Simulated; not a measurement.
# Rb2O6N2, a composed functional: a self-consistent calculation at fixed positions

Program: an electronic-structure code (development build), plane waves with its own PAW datasets. The cell is strained, with displaced atoms. It was generated, and needn't be a real material.

## Input

Lengths are in Å, energies in eV and positions fractional. Keys for the starting density, mixing and convergence are left out.

```yaml
crystal:
  lattice:
    - [5.541489, 0.022386, 0.254247]
    - [0.020467, 5.264626, 0.134598]
    - [0.21526, 0.124648, 4.85969]
  atoms:
    - { symbol: Rb, position: [0.99603, 0.500946, 0.607038] }
    - { symbol: Rb, position: [0.498856, 0.997496, 0.401215] }
    - { symbol: O, position: [0.997821, 0.000854, 0.260852] }
    - { symbol: O, position: [0.500456, 0.49571, 0.742694] }
    - { symbol: O, position: [0.187921, 0.997227, 0.870473] }
    - { symbol: O, position: [0.807549, 0.001108, 0.866172] }
    - { symbol: O, position: [0.69068, 0.499994, 0.129269] }
    - { symbol: O, position: [0.311717, 0.501319, 0.127708] }
    - { symbol: "N", position: [0.999478, 0.998441, 0.000958] }
    - { symbol: "N", position: [0.499261, 0.501726, 0.001909] }
kpoints:
  mp_grid: { grid: [2, 2, 3], shift: [0, 0, 0] }
magnetization:
  spin_polarized: false
scf:
  occupations: { method: fermi_dirac }
hamiltonian:
  pseudopotentials: { kind: paw }
  xc:
    exchange: pbe
    correlation: pbe
    exx: { coeff: 0.433, omega: 0.314 }
basis:
  ecutwfc: 420
```

## Result

The hybrid ran on the mesh above. Its free energy and density were then corrected to a 3×4×4 mesh, by adding the change that a PBE run showed between the two meshes.

- Free energy: -10706.0287 eV per cell, -1070.6029 eV per atom (its zero depends on the PAW datasets)
- Valence electrons: 64
- k-points at the start of the run: 8
- Spin: not polarised

Electrons near each atom are the smooth valence density's integral over a sphere (radii in Å: Rb 1.40, O 0.95, N 1.02). The spheres may overlap, only waves up to 11 Å⁻¹ are summed, and the values aren't ionic charges.

| Atom | Electrons |
|---|---|
| Rb 1 | 7.49 |
| Rb 2 | 7.48 |
| O 3 | 6.01 |
| O 4 | 6.03 |
| O 5 | 6.22 |
| O 6 | 5.94 |
| O 7 | 5.99 |
| O 8 | 6.26 |
| N 9 | 6.85 |
| N 10 | 7.01 |

Long-wave Fourier components of the smooth valence density, as the integral over the cell of the density times exp(-iG·r), in electrons:

| h k l | d, Å | Re | Im |
|---|---|---|---|
| 1 0 0 | 5.525 | -0.05 | 0.39 |
| 0 1 0 | 5.259 | -0.01 | 0.15 |
| 0 0 1 | 4.840 | 11.7 | 0.36 |
| 1 1 0 | 3.818 | 13.7 | -0.01 |
| 1 0 1 | 3.814 | -0.15 | 1.76 |
| 1 -1 0 | 3.801 | 13.4 | -0.12 |
| 0 1 1 | 3.655 | -0.28 | -1.69 |
| 1 0 -1 | 3.489 | 0.08 | -1.62 |
| 0 1 -1 | 3.475 | -0.53 | 1.59 |
| 1 1 1 | 3.153 | 16.9 | -0.03 |
| 1 -1 1 | 3.026 | 16.5 | -0.19 |
| 1 -1 -1 | 2.954 | 15.7 | 0.29 |
| 1 1 -1 | 2.863 | 15.8 | 0.24 |
| 2 0 0 | 2.762 | 8.59 | 0.29 |

This state isn't known to be the ground state.
